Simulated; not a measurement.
# CeSi2Cr2Ni, PBE: a self-consistent calculation at fixed positions

Program: an electronic-structure code (development build), plane waves with its own PAW datasets. The cell is a known structure type with other elements put in, then strained and with its atoms displaced. It was generated, and needn't be a real material.

## Input

Lengths are in Å, energies in eV and positions fractional. Keys for the starting density, mixing and convergence are left out.

```yaml
crystal:
  lattice:
    - [4.08641, -0.002582, 0.018234]
    - [-0.002582, 4.07364, 0.000878]
    - [0.024017, 0.001157, 5.453336]
  atoms:
    - { symbol: Ce, position: [0.99321, 0.011274, 0.011422] }
    - { symbol: Si, position: [0.501845, 0.474105, 0.230199] }
    - { symbol: Si, position: [0.509786, 0.505017, 0.78133] }
    - { symbol: Cr, position: [0.01079, 0.486017, 0.493135] }
    - { symbol: Cr, position: [0.505713, 0.004186, 0.504629] }
    - { symbol: Ni, position: [0.015081, 0.974455, 0.510149] }
kpoints:
  mp_grid: { grid: [5, 5, 4], shift: [0.0, 0.0, 0.0] }
magnetization:
  spin_polarized: false
scf:
  occupations: { method: fermi_dirac }
  lower_state_search: "off"
hamiltonian:
  pseudopotentials: { kind: paw }
  xc: pbe
basis:
  ecutwfc: 420
```

## Result

- Free energy: -20441.6055 eV per cell, -3406.9343 eV per atom (its zero depends on the PAW datasets)
- Energy extrapolated to zero smearing: -20441.4838 eV per cell
- Valence electrons: 66
- k-points at the start of the run: 51
- Spin: not polarised

Electrons near each atom are the smooth valence density's integral over a sphere (radii in Å: Ce 1.40, Si 1.40, Cr 1.40, Ni 1.38). The spheres may overlap, only waves up to 11 Å⁻¹ are summed, and the values aren't ionic charges.

| Atom | Electrons |
|---|---|
| Ce 1 | 9.41 |
| Si 2 | 3.64 |
| Si 3 | 3.54 |
| Cr 4 | 14.24 |
| Cr 5 | 14.23 |
| Ni 6 | 19.18 |

Long-wave Fourier components of the smooth valence density, as its integral over the cell times exp(-iG·r), in electrons:

| h k l | d, Å | Re | Im |
|---|---|---|---|
| 0 0 1 | 5.453 | -31.2 | 0.20 |
| 1 0 0 | 4.086 | 18.1 | -1.35 |
| 0 1 0 | 4.074 | 18.0 | 0.39 |
| 1 0 1 | 3.284 | -9.25 | 1.73 |
| 0 1 1 | 3.264 | -9.67 | -0.27 |
| 0 1 -1 | 3.263 | -8.73 | -2.75 |
| 1 0 -1 | 3.256 | -9.25 | 2.08 |
| 1 -1 0 | 2.887 | 0.80 | -1.59 |
| 1 1 0 | 2.883 | 1.14 | 1.22 |
| 0 0 2 | 2.727 | 32.4 | -1.80 |
| 1 -1 1 | 2.558 | 8.11 | 2.78 |
| 1 1 1 | 2.556 | 7.72 | -0.60 |
| 1 -1 -1 | 2.545 | 7.65 | 1.47 |
| 1 1 -1 | 2.542 | 7.47 | -1.94 |

This state isn't known to be the ground state.
